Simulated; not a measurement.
# Sn2Ca6H4, LDA: a self-consistent calculation at fixed positions

Program: an electronic-structure code (development build), plane waves with its own PAW datasets. The cell is strained, with displaced atoms. It was generated, and needn't be a real material.

## Input

Lengths are in Å, energies in eV and positions fractional. Keys for the starting density, mixing and convergence are left out.

```yaml
crystal:
  lattice:
    - [4.524498, 5.749322, 0.002897]
    - [4.4924, -5.724295, -0.024361]
    - [0.012637, -0.012513, -5.283126]
  atoms:
    - { symbol: Sn, position: [0.697089, 0.312189, 0.747989] }
    - { symbol: Sn, position: [0.299497, 0.700399, 0.250464] }
    - { symbol: Ca, position: [0.110063, 0.884878, 0.753049] }
    - { symbol: Ca, position: [0.887421, 0.108536, 0.244446] }
    - { symbol: Ca, position: [0.583013, 0.806681, 0.747465] }
    - { symbol: Ca, position: [0.412652, 0.196647, 0.239741] }
    - { symbol: Ca, position: [0.814917, 0.589866, 0.238966] }
    - { symbol: Ca, position: [0.187919, 0.414005, 0.750409] }
    - { symbol: H, position: [0.151405, 0.14499, 0.004278] }
    - { symbol: H, position: [0.858362, 0.854334, 0.502984] }
    - { symbol: H, position: [0.846581, 0.850993, 0.997138] }
    - { symbol: H, position: [0.154884, 0.153263, 0.507692] }
kpoints:
  mp_grid: { grid: [3, 3, 4], shift: [0.0, 0.5, 0.0] }
magnetization:
  spin_polarized: false
scf:
  occupations: { method: fermi_dirac }
  lower_state_search: "off"
hamiltonian:
  pseudopotentials: { kind: paw }
  xc: lda
basis:
  ecutwfc: 420
```

## Result

- Free energy: -22465.3046 eV per cell, -1872.1087 eV per atom (its zero depends on the PAW datasets)
- Energy extrapolated to zero smearing: -22465.2903 eV per cell
- Valence electrons: 92
- k-points at the start of the run: 19
- Spin: not polarised

Electrons near each atom are the smooth valence density's integral over a sphere (radii in Å: Sn 1.40, Ca 1.40, H 0.66). The spheres may overlap, only waves up to 11 Å⁻¹ are summed, and the values aren't ionic charges.

| Atom | Electrons |
|---|---|
| Sn 1 | 12.28 |
| Sn 2 | 12.29 |
| Ca 3 | 8.46 |
| Ca 4 | 8.44 |
| Ca 5 | 8.40 |
| Ca 6 | 8.41 |
| Ca 7 | 8.42 |
| Ca 8 | 8.42 |
| H 9 | 0.65 |
| H 10 | 0.65 |
| H 11 | 0.65 |
| H 12 | 0.64 |

Long-wave Fourier components of the smooth valence density, as its integral over the cell times exp(-iG·r), in electrons:

| h k l | d, Å | Re | Im |
|---|---|---|---|
| 1 0 0 | 7.109 | -0.57 | -0.29 |
| 0 1 0 | 7.070 | -1.98 | 0.72 |
| 1 -1 0 | 5.737 | -6.53 | -0.96 |
| 0 0 1 | 5.283 | 1.19 | 0.09 |
| 1 1 0 | 4.508 | 12.1 | 0.03 |
| 0 1 1 | 4.246 | 4.78 | -1.11 |
| 1 0 1 | 4.242 | -4.85 | -0.15 |
| 1 0 -1 | 4.239 | 5.27 | 0.50 |
| 0 1 -1 | 4.219 | -4.66 | 0.68 |
| 1 -1 -1 | 3.895 | 1.11 | -0.94 |
| 1 -1 1 | 3.877 | -0.47 | -0.63 |
| 2 0 0 | 3.554 | -16.7 | 0.07 |
| 0 2 0 | 3.535 | -17.2 | 1.29 |
| 2 -1 0 | 3.528 | 15.1 | 0.53 |

This state isn't known to be the ground state.
